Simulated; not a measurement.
# Se4Tl2Ni4, PBE: a self-consistent calculation at fixed positions

Program: an electronic-structure code (development build), plane waves with its own PAW datasets. The cell is strained, with displaced atoms. It was generated, and needn't be a real material.

## Input

Lengths are in Å, energies in eV and positions fractional. Keys for the starting density, mixing and convergence are left out.

```yaml
crystal:
  lattice:
    - [-1.961085, 1.935356, 6.729761]
    - [3.902585, -0.007332, -0.003552]
    - [-0.014664, 7.798085, -0.020675]
  atoms:
    - { symbol: Se, position: [0.720707, 0.362833, 0.316996] }
    - { symbol: Se, position: [0.71396, 0.351419, 0.818063] }
    - { symbol: Se, position: [0.280423, 0.644611, 0.18131] }
    - { symbol: Se, position: [0.274328, 0.622098, 0.678956] }
    - { symbol: Tl, position: [0.009039, 0.003724, 0.99736] }
    - { symbol: Tl, position: [0.99718, 0.00324, 0.492128] }
    - { symbol: Ni, position: [0.503518, 0.257693, 0.638242] }
    - { symbol: Ni, position: [0.494666, 0.251715, 0.132828] }
    - { symbol: Ni, position: [0.49931, 0.763911, 0.874484] }
    - { symbol: Ni, position: [0.494207, 0.735503, 0.373742] }
kpoints:
  mp_grid: { grid: [3, 5, 3], shift: [0.0, 0.5, 0.0] }
magnetization:
  spin_polarized: false
scf:
  occupations: { method: fermi_dirac }
  lower_state_search: "off"
hamiltonian:
  pseudopotentials: { kind: paw }
  xc: pbe
basis:
  ecutwfc: 420
```

## Result

- Free energy: -68125.8958 eV per cell, -6812.5896 eV per atom (its zero depends on the PAW datasets)
- Energy extrapolated to zero smearing: -68125.6954 eV per cell
- Valence electrons: 162
- k-points at the start of the run: 23
- Spin: not polarised

Electrons near each atom are the smooth valence density's integral over a sphere (radii in Å: Se 1.40, Tl 1.40, Ni 1.38). The spheres may overlap, only waves up to 11 Å⁻¹ are summed, and the values aren't ionic charges.

| Atom | Electrons |
|---|---|
| Se 1 | 15.04 |
| Se 2 | 15.10 |
| Se 3 | 15.08 |
| Se 4 | 15.04 |
| Tl 5 | 11.16 |
| Tl 6 | 11.17 |
| Ni 7 | 17.62 |
| Ni 8 | 17.61 |
| Ni 9 | 17.62 |
| Ni 10 | 17.59 |

Long-wave Fourier components of the smooth valence density, as the integral over the cell of the density times exp(-iG·r), in electrons:

| h k l | d, Å | Re | Im |
|---|---|---|---|
| 0 0 1 | 7.501 | 0.39 | -0.18 |
| 1 0 0 | 6.733 | -56.1 | -1.50 |
| 1 0 1 | 5.872 | -1.83 | -1.48 |
| 1 0 -1 | 4.443 | -0.04 | -0.03 |
| 0 0 2 | 3.751 | -19.4 | 0.92 |
| 1 -1 0 | 3.750 | -13.5 | 0.36 |
| 0 1 0 | 3.747 | -15.8 | -1.45 |
| 1 0 2 | 3.740 | -9.16 | -0.46 |
| 1 -1 1 | 3.466 | -2.19 | -2.58 |
| 0 1 1 | 3.454 | 4.91 | 0.44 |
| 2 0 1 | 3.443 | 4.30 | -0.60 |
| 2 0 0 | 3.366 | 29.3 | -0.55 |
| 0 1 -1 | 3.258 | 1.14 | -0.97 |
| 1 -1 -1 | 3.253 | -1.31 | -0.03 |

This state isn't known to be the ground state. Spin polarisation was switched off, and a magnetic state may lie much lower.
